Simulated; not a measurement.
# Cs3Pr, PBE: a self-consistent calculation at fixed positions

Program: an electronic-structure code (development build), plane waves with its own PAW datasets. The cell is a known structure type with other elements put in, at an estimated volume. It was generated, and needn't be a real material.

## Input

Lengths are in Å, energies in eV and positions fractional. Keys for the starting density, mixing and convergence are left out.

```yaml
crystal:
  lattice:
    - [5.31918, 0.0, 0.0]
    - [0.0, 5.31918, 0.0]
    - [0.0, 0.0, 5.31918]
  atoms:
    - { symbol: Cs, position: [0.0, 0.5, 0.5] }
    - { symbol: Cs, position: [0.5, 0.0, 0.5] }
    - { symbol: Cs, position: [0.5, 0.5, 0.0] }
    - { symbol: Pr, position: [0.0, 0.0, 0.0] }
kpoints:
  mp_grid: { grid: [4, 4, 4], shift: [0.0, 0.0, 0.0] }
magnetization:
  spin_polarized: false
scf:
  occupations: { method: fermi_dirac }
  lower_state_search: "off"
hamiltonian:
  pseudopotentials: { kind: paw }
  xc: pbe
basis:
  ecutwfc: 420
```

## Result

- Free energy: -23941.4924 eV per cell, -5985.3731 eV per atom (its zero depends on the PAW datasets)
- Energy extrapolated to zero smearing: -23941.1342 eV per cell
- Valence electrons: 40
- k-points at the start of the run: 10
- Spin: not polarised

Electrons near each atom are the smooth valence density's integral over a sphere (radii in Å: Cs 1.40, Pr 1.40). The spheres may overlap, only waves up to 11 Å⁻¹ are summed, and the values aren't ionic charges.

| Atom | Electrons |
|---|---|
| Cs 1 | 6.75 |
| Cs 2 | 6.75 |
| Cs 3 | 6.75 |
| Pr 4 | 10.51 |

Long-wave Fourier components of the smooth valence density, as its integral over the cell times exp(-iG·r), in electrons:

| h k l | d, Å | Re | Im |
|---|---|---|---|
| 0 0 1 | 5.319 | 3.62 | 0.00 |
| 0 1 0 | 5.319 | 3.62 | 0.00 |
| 1 0 0 | 5.319 | 3.62 | 0.00 |
| 0 1 1 | 3.761 | 2.98 | 0.00 |
| 0 1 -1 | 3.761 | 2.98 | 0.00 |
| 1 0 1 | 3.761 | 2.98 | 0.00 |
| 1 0 -1 | 3.761 | 2.98 | 0.00 |
| 1 1 0 | 3.761 | 2.98 | 0.00 |
| 1 -1 0 | 3.761 | 2.98 | 0.00 |
| 1 1 1 | 3.071 | 14.9 | 0.00 |
| 1 1 -1 | 3.071 | 14.9 | 0.00 |
| 1 -1 1 | 3.071 | 14.9 | 0.00 |
| 1 -1 -1 | 3.071 | 14.9 | 0.00 |
| 0 0 2 | 2.660 | 11.4 | 0.00 |

This state isn't known to be the ground state.
